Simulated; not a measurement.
# K2Al2Si2O8, PBE: a self-consistent calculation at fixed positions

Program: an electronic-structure code (development build), plane waves with its own PAW datasets. The cell is strained, with displaced atoms. It was generated, and needn't be a real material.

## Input

Lengths are in Å, energies in eV and positions fractional. Keys for the starting density, mixing and convergence are left out.

```yaml
crystal:
  lattice:
    - [5.130902, 0.07994, 0.024162]
    - [-2.496221, 4.457485, -0.085995]
    - [0.040698, -0.143757, 8.732072]
  atoms:
    - { symbol: K, position: [0.994058, 0.992336, 0.241531] }
    - { symbol: K, position: [0.986128, 0.983456, 0.749985] }
    - { symbol: Al, position: [0.333913, 0.665982, 0.055924] }
    - { symbol: Al, position: [0.676775, 0.349102, 0.542454] }
    - { symbol: Si, position: [0.337247, 0.673122, 0.425204] }
    - { symbol: Si, position: [0.659231, 0.330214, 0.924731] }
    - { symbol: O, position: [0.385451, 0.987286, 0.491597] }
    - { symbol: O, position: [0.378526, 0.380968, 0.999559] }
    - { symbol: O, position: [0.017838, 0.406528, 0.490502] }
    - { symbol: O, position: [0.613837, 0.009199, 0.989641] }
    - { symbol: O, position: [0.584817, 0.608806, 0.494329] }
    - { symbol: O, position: [0.979753, 0.599183, 0.995431] }
    - { symbol: O, position: [0.341017, 0.661514, 0.253418] }
    - { symbol: O, position: [0.678517, 0.32916, 0.743058] }
kpoints:
  mp_grid: { grid: [4, 4, 2], shift: [0.0, 0.5, 0.5] }
magnetization:
  spin_polarized: false
scf:
  occupations: { method: fermi_dirac }
  lower_state_search: "off"
hamiltonian:
  pseudopotentials: { kind: paw }
  xc: pbe
basis:
  ecutwfc: 420
```

## Result

- Free energy: -9979.6396 eV per cell, -712.8314 eV per atom (its zero depends on the PAW datasets)
- Energy extrapolated to zero smearing: -9979.6396 eV per cell
- Valence electrons: 80
- k-points at the start of the run: 16
- Spin: not polarised

Electrons near each atom are the smooth valence density's integral over a sphere (radii in Å: K 1.40, Al 1.40, Si 1.40, O 0.95). The spheres may overlap, only waves up to 11 Å⁻¹ are summed, and the values aren't ionic charges.

| Atom | Electrons |
|---|---|
| K 1 | 7.83 |
| K 2 | 7.83 |
| Al 3 | 4.90 |
| Al 4 | 4.85 |
| Si 5 | 8.14 |
| Si 6 | 6.81 |
| O 7 | 5.92 |
| O 8 | 5.91 |
| O 9 | 5.91 |
| O 10 | 5.87 |
| O 11 | 5.98 |
| O 12 | 5.87 |
| O 13 | 6.03 |
| O 14 | 5.93 |

Long-wave Fourier components of the smooth valence density, as the integral over the cell of the density times exp(-iG·r), in electrons:

| h k l | d, Å | Re | Im |
|---|---|---|---|
| 0 0 1 | 8.728 | -0.03 | -0.46 |
| 1 0 0 | 4.516 | -1.32 | 0.20 |
| 0 1 0 | 4.494 | -1.75 | 0.96 |
| 1 -1 0 | 4.396 | -1.36 | 1.06 |
| 0 0 2 | 4.364 | 12.7 | 3.41 |
| 0 1 -1 | 4.050 | -9.69 | -3.17 |
| 1 0 -1 | 4.023 | 12.9 | 2.07 |
| 1 0 1 | 3.998 | -10.5 | 3.16 |
| 1 -1 1 | 3.966 | 11.7 | -2.98 |
| 0 1 1 | 3.943 | 11.3 | -1.92 |
| 1 -1 -1 | 3.888 | -9.83 | -1.30 |
| 0 1 -2 | 3.184 | -11.9 | 0.11 |
| 1 0 -2 | 3.150 | -12.4 | -0.32 |
| 1 -1 2 | 3.136 | -12.5 | -1.82 |

This state isn't known to be the ground state.
